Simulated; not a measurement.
# SbCd2Li3Pt6Ni, PBE: a self-consistent calculation at fixed positions

Program: an electronic-structure code (development build), plane waves with its own PAW datasets. The cell is a crystal's, with a point defect. It was generated, and needn't be a real material.

## Input

Lengths are in Å, energies in eV and positions fractional. Keys for the starting density, mixing and convergence are left out.

```yaml
crystal:
  lattice:
    - [3.006306, 5.232916, -0.024354]
    - [3.123716, -5.300771, -0.122664]
    - [2.193686, -0.075992, -6.11652]
  atoms:
    - { symbol: Sb, position: [0.989628, 0.993777, 8.6e-05] }
    - { symbol: Cd, position: [0.32412, 0.653276, 0.991512] }
    - { symbol: Cd, position: [0.662052, 0.326473, 0.003093] }
    - { symbol: Li, position: [0.160744, 0.832428, 0.501538] }
    - { symbol: Li, position: [0.837708, 0.159576, 0.501641] }
    - { symbol: Li, position: [0.512761, 0.507107, 0.499895] }
    - { symbol: Pt, position: [0.752196, 0.757982, 0.772684] }
    - { symbol: Pt, position: [0.242701, 0.240522, 0.218501] }
    - { symbol: Pt, position: [0.39968, 0.080638, 0.771809] }
    - { symbol: Pt, position: [0.910916, 0.569213, 0.219922] }
    - { symbol: Pt, position: [0.59271, 0.918122, 0.220868] }
    - { symbol: Pt, position: [0.080316, 0.411673, 0.784821] }
    - { symbol: Ni, position: [0.291278, 0.953371, 0.137395] }
kpoints:
  mp_grid: { grid: [4, 4, 3], shift: [0.0, 0.0, 0.5] }
magnetization:
  spin_polarized: false
scf:
  occupations: { method: fermi_dirac }
  lower_state_search: "off"
hamiltonian:
  pseudopotentials: { kind: paw }
  xc: pbe
basis:
  ecutwfc: 420
```

## Result

- Free energy: -104573.1768 eV per cell, -8044.0905 eV per atom (its zero depends on the PAW datasets)
- Energy extrapolated to zero smearing: -104573.1089 eV per cell
- Valence electrons: 190
- k-points at the start of the run: 26
- Spin: not polarised

Electrons near each atom are the smooth valence density's integral over a sphere (radii in Å: Sb 1.40, Cd 1.40, Li 1.40, Pt 1.40, Ni 1.38). The spheres may overlap, only waves up to 11 Å⁻¹ are summed, and the values aren't ionic charges.

| Atom | Electrons |
|---|---|
| Sb 1 | 14.25 |
| Cd 2 | 19.82 |
| Cd 3 | 19.94 |
| Li 4 | 3.21 |
| Li 5 | 3.04 |
| Li 6 | 3.01 |
| Pt 7 | 17.22 |
| Pt 8 | 17.57 |
| Pt 9 | 17.36 |
| Pt 10 | 17.42 |
| Pt 11 | 17.57 |
| Pt 12 | 17.31 |
| Ni 13 | 20.37 |

Long-wave Fourier components of the smooth valence density, as its integral over the cell times exp(-iG·r), in electrons:

| h k l | d, Å | Re | Im |
|---|---|---|---|
| 0 0 1 | 6.061 | 68.4 | -11.8 |
| 1 -1 0 | 5.265 | -11.8 | -12.7 |
| 0 1 0 | 5.058 | 11.4 | 2.73 |
| 1 0 0 | 4.996 | -6.50 | -15.2 |
| 0 1 1 | 4.713 | 4.79 | -9.83 |
| 1 0 1 | 4.609 | -14.4 | -7.59 |
| 1 -1 -1 | 4.010 | -0.07 | -14.0 |
| 1 -1 1 | 3.941 | -20.5 | 0.32 |
| 1 0 -1 | 3.381 | 2.06 | -12.4 |
| 0 1 -1 | 3.378 | 1.51 | 11.1 |
| 0 1 2 | 3.081 | -6.20 | -15.4 |
| 1 1 1 | 3.043 | 7.68 | -5.59 |
| 1 0 2 | 3.036 | -14.8 | 6.27 |
| 0 0 2 | 3.031 | -22.2 | -14.1 |

This state isn't known to be the ground state.
